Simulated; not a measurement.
# BePd, PBE: a self-consistent calculation at fixed positions

Program: an electronic-structure code (development build), plane waves with its own PAW datasets. The cell matches entry 9008808 of the Crystallography Open Database, at 1.045 times its volume per atom.

## Input

Lengths are in Å, energies in eV and positions fractional. Keys for the starting density, mixing and convergence are left out.

```yaml
crystal:
  lattice:
    - [2.854564, 0.0, 0.0]
    - [0.0, 2.854564, 0.0]
    - [0.0, 0.0, 2.854564]
  atoms:
    - { symbol: Be, position: [0.0, 0.0, 0.0] }
    - { symbol: Pd, position: [0.5, 0.5, 0.5] }
kpoints:
  mp_grid: { grid: [6, 6, 6], shift: [0.5, 0.5, 0.5] }
magnetization:
  spin_polarized: false
scf:
  occupations: { method: fermi_dirac }
  lower_state_search: "off"
hamiltonian:
  pseudopotentials: { kind: paw }
  xc: pbe
basis:
  ecutwfc: 420
```

## Result

- Free energy: -7066.7442 eV per cell, -3533.3721 eV per atom (its zero depends on the PAW datasets)
- Energy extrapolated to zero smearing: -7066.7244 eV per cell
- Valence electrons: 20
- k-points at the start of the run: 10
- Spin: not polarised

Electrons near each atom are the smooth valence density's integral over a sphere (radii in Å: Be 1.31, Pd 1.40). The spheres may overlap, only waves up to 11 Å⁻¹ are summed, and the values aren't ionic charges.

| Atom | Electrons |
|---|---|
| Be 1 | 2.06 |
| Pd 2 | 17.52 |

Long-wave Fourier components of the smooth valence density, as its integral over the cell times exp(-iG·r), in electrons:

| h k l | d, Å | Re | Im |
|---|---|---|---|
| 0 0 1 | 2.855 | -10.7 | 0.00 |
| 0 1 0 | 2.855 | -10.7 | 0.00 |
| 1 0 0 | 2.855 | -10.7 | 0.00 |
| 0 1 1 | 2.018 | 7.49 | 0.00 |
| 0 1 -1 | 2.018 | 7.49 | 0.00 |
| 1 0 1 | 2.018 | 7.49 | 0.00 |
| 1 0 -1 | 2.018 | 7.49 | 0.00 |
| 1 1 0 | 2.018 | 7.49 | 0.00 |
| 1 -1 0 | 2.018 | 7.49 | 0.00 |
| 1 1 1 | 1.648 | -5.29 | 0.00 |
| 1 1 -1 | 1.648 | -5.29 | 0.00 |
| 1 -1 1 | 1.648 | -5.29 | 0.00 |
| 1 -1 -1 | 1.648 | -5.29 | 0.00 |
| 0 0 2 | 1.427 | 3.64 | 0.00 |

This state isn't known to be the ground state.
